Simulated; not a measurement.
# Cu2Te2, PBE: a self-consistent calculation at fixed positions

Program: an electronic-structure code (development build), plane waves with its own PAW datasets. The cell is strained, with displaced atoms. It was generated, and needn't be a real material.

## Input

Lengths are in Å, energies in eV and positions fractional. Keys for the starting density, mixing and convergence are left out.

```yaml
crystal:
  lattice:
    - [3.091441, 0.014069, -0.02567]
    - [0.018245, 4.009406, -0.035673]
    - [-0.056805, -0.060876, 6.943389]
  atoms:
    - { symbol: Cu, position: [0.050357, 0.545228, 0.438404] }
    - { symbol: Cu, position: [0.52688, 0.041407, 0.548046] }
    - { symbol: Te, position: [0.019393, 0.985683, 0.187607] }
    - { symbol: Te, position: [0.550394, 0.514244, 0.797494] }
kpoints:
  mp_grid: { grid: [6, 5, 3], shift: [0.0, 0.0, 0.5] }
magnetization:
  spin_polarized: false
scf:
  occupations: { method: gaussian, width: 0.0232 }
  lower_state_search: "off"
hamiltonian:
  pseudopotentials: { kind: paw }
  xc: pbe
basis:
  ecutwfc: 420
```

## Result

- Free energy: -27210.0400 eV per cell, -6802.5100 eV per atom (its zero depends on the PAW datasets)
- Energy extrapolated to zero smearing: -27210.0399 eV per cell
- Valence electrons: 70
- k-points at the start of the run: 46
- Spin: not polarised

Electrons near each atom are the smooth valence density's integral over a sphere (radii in Å: Cu 1.40, Te 1.40). The spheres may overlap, only waves up to 11 Å⁻¹ are summed, and the values aren't ionic charges.

| Atom | Electrons |
|---|---|
| Cu 1 | 18.54 |
| Cu 2 | 18.52 |
| Te 3 | 14.06 |
| Te 4 | 14.05 |

Long-wave Fourier components of the smooth valence density, as its integral over the cell times exp(-iG·r), in electrons:

| h k l | d, Å | Re | Im |
|---|---|---|---|
| 0 0 1 | 6.942 | -24.1 | -0.99 |
| 0 1 0 | 4.009 | 0.10 | 2.43 |
| 0 1 -1 | 3.498 | -2.41 | 10.0 |
| 0 0 2 | 3.471 | 7.60 | 0.51 |
| 0 1 1 | 3.445 | 3.18 | -9.04 |
| 1 0 0 | 3.091 | -0.12 | -0.29 |
| 1 0 -1 | 2.841 | 7.81 | 27.8 |
| 1 0 1 | 2.807 | -4.25 | -23.2 |
| 0 1 -2 | 2.647 | 7.08 | 25.9 |
| 0 1 2 | 2.602 | -2.11 | -28.1 |
| 1 1 0 | 2.458 | -7.93 | 9.60 |
| 1 -1 0 | 2.437 | -11.1 | -4.12 |
| 1 1 -1 | 2.335 | 21.8 | -12.8 |
| 1 0 -2 | 2.327 | -3.15 | -8.90 |

This state isn't known to be the ground state.
